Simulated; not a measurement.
# In2Se4Cd2, PBE: a self-consistent calculation at fixed positions

Program: an electronic-structure code (development build), plane waves with its own PAW datasets. The cell is a known structure type with other elements put in, then strained and with its atoms displaced. It was generated, and needn't be a real material.

## Input

Lengths are in Å, energies in eV and positions fractional. Keys for the starting density, mixing and convergence are left out.

```yaml
crystal:
  lattice:
    - [-3.740917, 3.809797, 3.234449]
    - [3.922756, -3.721577, 3.344934]
    - [3.841859, 3.82252, -3.130336]
  atoms:
    - { symbol: In, position: [0.766437, 0.249755, 0.505814] }
    - { symbol: In, position: [0.27541, 0.745979, 0.523212] }
    - { symbol: Se, position: [0.625002, 0.139683, 0.849514] }
    - { symbol: Se, position: [0.172002, 0.326347, 0.523698] }
    - { symbol: Se, position: [0.252699, 0.837625, 0.168758] }
    - { symbol: Se, position: [0.833889, 0.645475, 0.523942] }
    - { symbol: Cd, position: [0.217358, 0.254161, 0.967452] }
    - { symbol: Cd, position: [0.792282, 0.767355, 0.010013] }
kpoints:
  mp_grid: { grid: [4, 4, 3], shift: [0.5, 0.0, 0.0] }
magnetization:
  spin_polarized: false
scf:
  occupations: { method: cold, width: 0.0116 }
  lower_state_search: "off"
hamiltonian:
  pseudopotentials: { kind: paw }
  xc: pbe
basis:
  ecutwfc: 420
```

## Result

- Free energy: -49580.6800 eV per cell, -6197.5850 eV per atom (its zero depends on the PAW datasets)
- Energy extrapolated to zero smearing: -49580.6801 eV per cell
- Valence electrons: 130
- k-points at the start of the run: 24
- Spin: not polarised

Electrons near each atom are the smooth valence density's integral over a sphere (radii in Å: In 1.40, Se 1.40, Cd 1.40). The spheres may overlap, only waves up to 11 Å⁻¹ are summed, and the values aren't ionic charges.

| Atom | Electrons |
|---|---|
| In 1 | 11.77 |
| In 2 | 11.85 |
| Se 3 | 15.12 |
| Se 4 | 15.24 |
| Se 5 | 15.12 |
| Se 6 | 15.21 |
| Cd 7 | 18.58 |
| Cd 8 | 18.59 |

Long-wave Fourier components of the smooth valence density, as its integral over the cell times exp(-iG·r), in electrons:

| h k l | d, Å | Re | Im |
|---|---|---|---|
| 0 0 1 | 5.508 | 0.54 | 7.71 |
| 1 -1 0 | 5.371 | 0.27 | -5.53 |
| 0 1 0 | 5.154 | 2.38 | -0.26 |
| 1 0 0 | 5.043 | 10.8 | -4.49 |
| 0 1 -1 | 4.915 | 2.52 | 2.70 |
| 1 0 -1 | 4.883 | 3.66 | 4.50 |
| 1 -1 -1 | 3.877 | 29.2 | -5.45 |
| 1 -1 1 | 3.814 | 17.9 | -2.45 |
| 1 1 -1 | 3.285 | -1.16 | 21.6 |
| 0 1 1 | 3.165 | 38.8 | -0.35 |
| 1 0 1 | 3.122 | -20.5 | -5.17 |
| 1 -2 0 | 3.081 | -41.1 | -0.17 |
| 1 -2 1 | 3.013 | 14.9 | -7.64 |
| 2 -1 0 | 3.011 | 36.9 | -0.35 |

This state isn't known to be the ground state.
